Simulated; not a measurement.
# LiCs2F6Ga, r2SCAN: a self-consistent calculation at fixed positions

Program: an electronic-structure code (development build), plane waves with its own PAW datasets. The cell matches entry 1529579 of the Crystallography Open Database, at 1.017 times its volume per atom.

## Input

Lengths are in Å, energies in eV and positions fractional. Keys for the starting density, mixing and convergence are left out.

```yaml
crystal:
  lattice:
    - [3.142385, 5.442767, 0.0]
    - [-3.142385, 5.442767, 0.0]
    - [0.0, 0.0, 5.115113]
  atoms:
    - { symbol: Li, position: [0.0, 0.0, 0.5] }
    - { symbol: Cs, position: [0.3333, 0.3333, 0.2699] }
    - { symbol: Cs, position: [0.6666, 0.6667, 0.7301] }
    - { symbol: F, position: [0.1388, 0.1392, 0.7618] }
    - { symbol: F, position: [0.722, 0.1388, 0.7618] }
    - { symbol: F, position: [0.1392, 0.722, 0.7618] }
    - { symbol: F, position: [0.278, 0.8608, 0.2382] }
    - { symbol: F, position: [0.8608, 0.8612, 0.2382] }
    - { symbol: F, position: [0.8612, 0.278, 0.2382] }
    - { symbol: Ga, position: [0.0, 0.0, 0.0] }
kpoints:
  mp_grid: { grid: [4, 4, 4], shift: [0.0, 0.0, 0.0] }
magnetization:
  spin_polarized: false
scf:
  occupations: { method: fermi_dirac }
  lower_state_search: "off"
hamiltonian:
  pseudopotentials: { kind: paw }
  xc: r2scan
basis:
  ecutwfc: 500
```

## Result

- Free energy: -20239.1033 eV per cell, -2023.9103 eV per atom (its zero depends on the PAW datasets)
- Energy extrapolated to zero smearing: -20239.1033 eV per cell
- Valence electrons: 76
- k-points at the start of the run: 24
- Spin: not polarised

Electrons near each atom are the smooth valence density's integral over a sphere (radii in Å: Li 1.40, Cs 1.40, F 0.96, Ga 1.40). The spheres may overlap, only waves up to 11 Å⁻¹ are summed, and the values aren't ionic charges.

| Atom | Electrons |
|---|---|
| Li 1 | 3.63 |
| Cs 2 | 6.68 |
| Cs 3 | 6.68 |
| F 4 | 6.74 |
| F 5 | 6.74 |
| F 6 | 6.74 |
| F 7 | 6.74 |
| F 8 | 6.74 |
| F 9 | 6.74 |
| Ga 10 | 12.84 |

Long-wave Fourier components of the smooth valence density, as the integral over the cell of the density times exp(-iG·r), in electrons:

| h k l | d, Å | Re | Im |
|---|---|---|---|
| 0 1 0 | 5.443 | 22.0 | 0.00 |
| 1 0 0 | 5.443 | 22.0 | 0.00 |
| 1 1 0 | 5.443 | 22.0 | 0.00 |
| 0 0 1 | 5.115 | 10.0 | 0.00 |
| 0 1 1 | 3.727 | 8.55 | 0.00 |
| 0 1 -1 | 3.727 | 9.97 | 0.00 |
| 1 0 1 | 3.727 | 8.56 | 0.00 |
| 1 0 -1 | 3.727 | 9.97 | 0.00 |
| 1 1 1 | 3.727 | 9.97 | 0.00 |
| 1 1 -1 | 3.727 | 8.56 | 0.00 |
| 1 2 0 | 3.142 | 9.21 | 0.06 |
| 1 -1 0 | 3.142 | 9.21 | 0.06 |
| 2 1 0 | 3.142 | 9.21 | -0.05 |
| 0 2 0 | 2.721 | -5.61 | 0.00 |

This state isn't known to be the ground state.
